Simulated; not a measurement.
# BiO3, r2SCAN: a self-consistent calculation at fixed positions

Program: an electronic-structure code (development build), plane waves with its own PAW datasets. The system is an isolated atom, molecule or cluster in a periodic box.

## Input

Lengths are in Å, energies in eV and positions fractional. Keys for the starting density, mixing and convergence are left out.

```yaml
crystal:
  lattice:
    - [11.876572, 0.0, 0.0]
    - [0.0, 11.582041, 0.0]
    - [0.0, 0.0, 10.496688]
  atoms:
    - { symbol: Bi, position: [0.525568785, 0.479542583, 0.434769011], spin: 2.0 }
    - { symbol: O, position: [0.569432084, 0.385716052, 0.565230989], spin: 0.0 }
    - { symbol: O, position: [0.618232898, 0.614283948, 0.459298753], spin: 0.0 }
    - { symbol: O, position: [0.381767102, 0.517095632, 0.454158563], spin: 0.0 }
kpoints:
  mp_grid: { grid: [1, 1, 1], shift: [0.0, 0.0, 0.0] }
magnetization:
  spin_polarized: true
scf:
  occupations: { method: cold, width: 0.01 }
hamiltonian:
  pseudopotentials: { kind: paw }
  xc: r2scan
basis:
  ecutwfc: 500
total_charge: -1
```

## Result

- Free energy: -14110.1986 eV per cell, -3527.5496 eV per atom (its zero depends on the PAW datasets)
- Energy extrapolated to zero smearing: -14110.1986 eV per cell
- Valence electrons: 34
- k-points at the start of the run: 1
- Spin: collinear
- Total spin moment of the cell: about 0.0 μB

Electrons near each atom are the smooth valence density's integral over a sphere (radii in Å: Bi 1.40, O 0.95). The spheres may overlap, only waves up to 11 Å⁻¹ are summed, and the values aren't ionic charges. The spin moments are the program's own, from other spheres that don't overlap.

| Atom | Electrons | Spin moment, μB |
|---|---|---|
| Bi 1 | 13.93 | 0.00 |
| O 2 | 5.67 | 0.22 |
| O 3 | 5.56 | -0.36 |
| O 4 | 5.73 | 0.09 |

Long-wave Fourier components of the smooth valence density, as its integral over the cell times exp(-iG·r), in electrons:

| h k l | d, Å | Re | Im |
|---|---|---|---|
| 1 0 0 | 11.877 | -28.6 | 4.90 |
| 0 1 0 | 11.582 | -29.4 | -1.07 |
| 0 0 1 | 10.497 | -30.4 | -6.29 |
| 1 1 0 | 8.292 | 24.6 | -1.14 |
| 1 -1 0 | 8.292 | 25.2 | -4.89 |
| 1 0 1 | 7.865 | 25.1 | 0.97 |
| 1 0 -1 | 7.865 | 25.9 | -9.64 |
| 0 1 1 | 7.778 | 28.6 | 6.90 |
| 0 1 -1 | 7.778 | 24.0 | -5.49 |
| 1 1 1 | 6.507 | -23.1 | -3.00 |
| 1 1 -1 | 6.507 | -20.4 | 5.28 |
| 1 -1 1 | 6.507 | -20.5 | -2.34 |
| 1 -1 -1 | 6.507 | -24.7 | 10.5 |
| 2 0 0 | 5.938 | 16.0 | -8.31 |

This state isn't known to be the ground state.
